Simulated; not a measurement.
# O8In4Ag4, r2SCAN: a self-consistent calculation at fixed positions

Program: an electronic-structure code (development build), plane waves with its own PAW datasets. The cell is a slab in vacuum. It was generated, and needn't be a real material.

## Input

Lengths are in Å, energies in eV and positions fractional. Keys for the starting density, mixing and convergence are left out.

```yaml
crystal:
  lattice:
    - [3.383188, 0.0, 0.0]
    - [0.334562, -12.967449, 0.0]
    - [0.0, 0.0, 23.76183618]
  atoms:
    - { symbol: O, position: [0.755884, 0.083838, 0.48064424] }
    - { symbol: O, position: [0.271173, 0.086628, 0.60426153] }
    - { symbol: O, position: [0.755474, 0.586184, 0.39573847] }
    - { symbol: O, position: [0.267293, 0.582354, 0.5211362] }
    - { symbol: O, position: [0.748273, 0.420093, 0.47880061] }
    - { symbol: O, position: [0.273055, 0.419773, 0.60391318] }
    - { symbol: O, position: [0.766664, 0.915359, 0.39972116] }
    - { symbol: O, position: [0.25078, 0.920725, 0.52125468] }
    - { symbol: In, position: [0.258053, 0.997095, 0.43799586] }
    - { symbol: In, position: [0.771358, 0.000294, 0.56074267] }
    - { symbol: In, position: [0.25702, 0.497401, 0.43778495] }
    - { symbol: In, position: [0.766115, 0.500245, 0.56076795] }
    - { symbol: Ag, position: [0.759048, 0.243426, 0.47996809] }
    - { symbol: Ag, position: [0.262413, 0.248294, 0.60354351] }
    - { symbol: Ag, position: [0.744368, 0.753391, 0.40108374] }
    - { symbol: Ag, position: [0.265617, 0.748191, 0.52238029] }
kpoints:
  mp_grid: { grid: [5, 2, 1], shift: [0.0, 0.0, 0.0] }
magnetization:
  spin_polarized: false
scf:
  occupations: { method: fermi_dirac }
hamiltonian:
  pseudopotentials: { kind: paw }
  xc: r2scan
basis:
  ecutwfc: 500
```

## Result

- Free energy: -57404.1203 eV per cell, -3587.7575 eV per atom (its zero depends on the PAW datasets)
- Energy extrapolated to zero smearing: -57404.1028 eV per cell
- Valence electrons: 176
- k-points at the start of the run: 6
- Spin: not polarised

Electrons near each atom are the smooth valence density's integral over a sphere (radii in Å: O 0.95, In 1.40, Ag 1.40). The spheres may overlap, only waves up to 11 Å⁻¹ are summed, and the values aren't ionic charges.

| Atom | Electrons |
|---|---|
| O 1 | 5.66 |
| O 2 | 5.55 |
| O 3 | 5.53 |
| O 4 | 5.65 |
| O 5 | 5.64 |
| O 6 | 5.54 |
| O 7 | 5.59 |
| O 8 | 5.66 |
| In 9 | 11.37 |
| In 10 | 11.39 |
| In 11 | 11.35 |
| In 12 | 11.38 |
| Ag 13 | 17.96 |
| Ag 14 | 17.94 |
| Ag 15 | 17.97 |
| Ag 16 | 17.93 |

Long-wave Fourier components of the smooth valence density, as its integral over the cell times exp(-iG·r), in electrons:

| h k l | d, Å | Re | Im |
|---|---|---|---|
| 0 0 1 | 23.762 | -158 | 0.71 |
| 0 1 0 | 12.967 | 1.00 | 0.09 |
| 0 0 2 | 11.881 | 111 | -0.77 |
| 0 1 1 | 11.383 | 21.9 | -0.49 |
| 0 1 -1 | 11.383 | -23.9 | -0.28 |
| 0 1 2 | 8.760 | -32.7 | 1.25 |
| 0 1 -2 | 8.760 | 34.6 | 0.66 |
| 0 0 3 | 7.921 | -52.7 | 0.03 |
| 0 1 3 | 6.759 | 25.2 | -1.75 |
| 0 1 -3 | 6.759 | -26.8 | -0.62 |
| 0 2 0 | 6.484 | -0.77 | -1.34 |
| 0 2 1 | 6.255 | 0.46 | 0.74 |
| 0 2 -1 | 6.255 | -1.31 | 1.84 |
| 0 0 4 | 5.941 | 2.85 | 1.00 |

This state isn't known to be the ground state.
